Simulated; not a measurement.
# MnSe, PBE +U: a self-consistent calculation at fixed positions

Program: an electronic-structure code (development build), plane waves with its own PAW datasets. The cell is a known structure type with other elements put in, at an estimated volume. It was generated, and needn't be a real material.

## Input

Lengths are in Å, energies in eV and positions fractional. Keys for the starting density, mixing and convergence are left out.

```yaml
crystal:
  lattice:
    - [0.0, 3.01363073, 3.01363073]
    - [3.01363073, 0.0, 3.01363073]
    - [3.01363073, 3.01363073, 0.0]
  atoms:
    - { symbol: Mn, position: [0.0, 0.0, 0.0], spin: 5.0 }
    - { symbol: Se, position: [0.25, 0.25, 0.25] }
kpoints:
  mp_grid: { grid: [5, 5, 5], shift: [0.0, 0.0, 0.0] }
magnetization:
  spin_polarized: true
scf:
  occupations: { method: fermi_dirac, width: 0.0184 }
hamiltonian:
  pseudopotentials: { kind: paw }
  xc: pbe
  hubbard:
    projectors: all-electron-ortho-atomic
    sites: [{ species: Mn, l: d, u_eff: 5.94 }]
basis:
  ecutwfc: 420
```

## Result

- Free energy: -9367.7662 eV per cell, -4683.8831 eV per atom (its zero depends on the PAW datasets)
- Energy extrapolated to zero smearing: -9367.7662 eV per cell
- Valence electrons: 31
- k-points at the start of the run: 10
- Spin: collinear
- Total spin moment of the cell: about 5.0 μB

Electrons near each atom are the smooth valence density's integral over a sphere (radii in Å: Mn 1.40, Se 1.40). The spheres may overlap, only waves up to 11 Å⁻¹ are summed, and the values aren't ionic charges. The spin moments are the program's own, from other spheres that don't overlap.

| Atom | Electrons | Spin moment, μB |
|---|---|---|
| Mn 1 | 13.84 | 4.56 |
| Se 2 | 15.17 | -0.02 |

Eigenvalues of the Hubbard occupation matrices (spin up; spin down):

- Mn 1 3d: 1.00 1.00 1.00 1.00 1.00; 0.01 0.01 0.05 0.05 0.05

Long-wave Fourier components of the smooth valence density, as its integral over the cell times exp(-iG·r), in electrons:

| h k l | d, Å | Re | Im |
|---|---|---|---|
| 0 0 1 | 3.480 | 11.1 | -12.0 |
| 0 1 0 | 3.480 | 11.1 | -12.0 |
| 1 0 0 | 3.480 | 11.1 | -12.0 |
| 1 1 1 | 3.480 | 11.1 | 12.0 |
| 0 1 1 | 3.014 | -0.66 | 0.00 |
| 1 0 1 | 3.014 | -0.66 | 0.00 |
| 1 1 0 | 3.014 | -0.66 | 0.00 |
| 0 1 -1 | 2.131 | 16.3 | 0.00 |
| 1 0 -1 | 2.131 | 16.3 | 0.00 |
| 1 1 2 | 2.131 | 16.3 | 0.00 |
| 1 -1 0 | 2.131 | 16.3 | 0.00 |
| 1 2 1 | 2.131 | 16.3 | 0.00 |
| 2 1 1 | 2.131 | 16.3 | 0.00 |
| 1 1 -1 | 1.817 | 6.81 | -6.97 |

This state isn't known to be the ground state.
